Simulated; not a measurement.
# Mn4C4O12, PBE +U: a self-consistent calculation at fixed positions

Program: an electronic-structure code (development build), plane waves with its own PAW datasets. The cell is a known structure type with other elements put in, at an estimated volume. It was generated, and needn't be a real material.

## Input

Lengths are in Å, energies in eV and positions fractional. Keys for the starting density, mixing and convergence are left out.

```yaml
crystal:
  lattice:
    - [2.38899323, 4.13785979, 0.0]
    - [-2.38899223, 1.37929062, 5.11197706]
    - [4.77798546, -2.75856917, 5.11197706]
  atoms:
    - { symbol: Mn, position: [0.0, 0.0, 0.0] }
    - { symbol: Mn, position: [0.5, 0.5, 0.5] }
    - { symbol: Mn, position: [0.0, 0.0, 0.5] }
    - { symbol: Mn, position: [0.5, 0.5, 0.0] }
    - { symbol: C, position: [0.0, 0.5, 0.25] }
    - { symbol: C, position: [0.5, 0.0, 0.75] }
    - { symbol: C, position: [0.0, 0.5, 0.75] }
    - { symbol: C, position: [0.5, 0.0, 0.25] }
    - { symbol: O, position: [0.1383, 0.3617, 0.3883] }
    - { symbol: O, position: [0.6383, 0.8617, 0.8883] }
    - { symbol: O, position: [0.1383, 0.6383, 0.1117] }
    - { symbol: O, position: [0.6383, 0.1383, 0.6117] }
    - { symbol: O, position: [0.2234, 0.0, 0.75] }
    - { symbol: O, position: [0.7234, 0.5, 0.25] }
    - { symbol: O, position: [0.3617, 0.1383, 0.1117] }
    - { symbol: O, position: [0.8617, 0.6383, 0.6117] }
    - { symbol: O, position: [0.3617, 0.8617, 0.3883] }
    - { symbol: O, position: [0.8617, 0.3617, 0.8883] }
    - { symbol: O, position: [0.2766, 0.5, 0.75] }
    - { symbol: O, position: [0.7766, 0.0, 0.25] }
kpoints:
  mp_grid: { grid: [4, 3, 3], shift: [0.5, 0.5, 0.5] }
magnetization:
  spin_polarized: true
scf:
  occupations: { method: fermi_dirac }
hamiltonian:
  pseudopotentials: { kind: paw }
  xc: pbe
  hubbard:
    projectors: all-electron-ortho-atomic
    sites: [{ species: Mn, l: d, u_eff: 5.89 }]
basis:
  ecutwfc: 420
```

## Result

- Free energy: -23403.5275 eV per cell, -1170.1764 eV per atom (its zero depends on the PAW datasets)
- Energy extrapolated to zero smearing: -23403.5275 eV per cell
- Valence electrons: 148
- k-points at the start of the run: 18 (the crystal's symmetry wasn't imposed)
- Spin: collinear
- Total spin moment of the cell: about 0.0 μB

Electrons near each atom are the smooth valence density's integral over a sphere (radii in Å: Mn 1.40, C 1.06, O 0.95). The spheres may overlap, only waves up to 11 Å⁻¹ are summed, and the values aren't ionic charges. The spin moments are the program's own, from other spheres that don't overlap.

| Atom | Electrons | Spin moment, μB |
|---|---|---|
| Mn 1 | 14.11 | -4.27 |
| Mn 2 | 14.11 | -4.27 |
| Mn 3 | 14.11 | 4.27 |
| Mn 4 | 14.11 | 4.27 |
| C 5 | 5.56 | 0.00 |
| C 6 | 5.56 | 0.00 |
| C 7 | 5.56 | 0.00 |
| C 8 | 5.56 | 0.00 |
| O 9 | 5.94 | 0.00 |
| O 10 | 5.94 | 0.00 |
| O 11 | 5.94 | 0.00 |
| O 12 | 5.94 | 0.00 |
| O 13 | 5.94 | 0.00 |
| O 14 | 5.94 | 0.00 |
| O 15 | 5.94 | 0.00 |
| O 16 | 5.94 | 0.00 |
| O 17 | 5.94 | 0.00 |
| O 18 | 5.94 | 0.00 |
| O 19 | 5.94 | 0.00 |
| O 20 | 5.94 | 0.00 |

Long-wave Fourier components of the smooth valence density, as its integral over the cell times exp(-iG·r), in electrons:

| h k l | d, Å | Re | Im |
|---|---|---|---|
| 1 1 0 | 3.642 | 22.6 | 0.00 |
| 1 -1 0 | 3.642 | 22.6 | 0.00 |
| 0 0 2 | 3.642 | 22.6 | 0.00 |
| 1 1 2 | 2.812 | 58.4 | 0.00 |
| 0 2 0 | 2.812 | 58.4 | 0.00 |
| 1 -1 -2 | 2.812 | 58.4 | 0.00 |
| 0 2 2 | 2.556 | -17.1 | 0.00 |
| 2 0 0 | 2.389 | 22.2 | 0.00 |
| 1 1 -2 | 2.389 | 22.2 | 0.00 |
| 1 -1 2 | 2.389 | 22.2 | 0.00 |
| 2 1 1 | 2.164 | 30.9 | 0.00 |
| 1 2 -1 | 2.164 | -30.9 | 0.00 |
| 2 -1 -1 | 2.164 | -30.9 | 0.00 |
| 1 0 -3 | 2.164 | 30.9 | 0.00 |

This state isn't known to be the ground state.
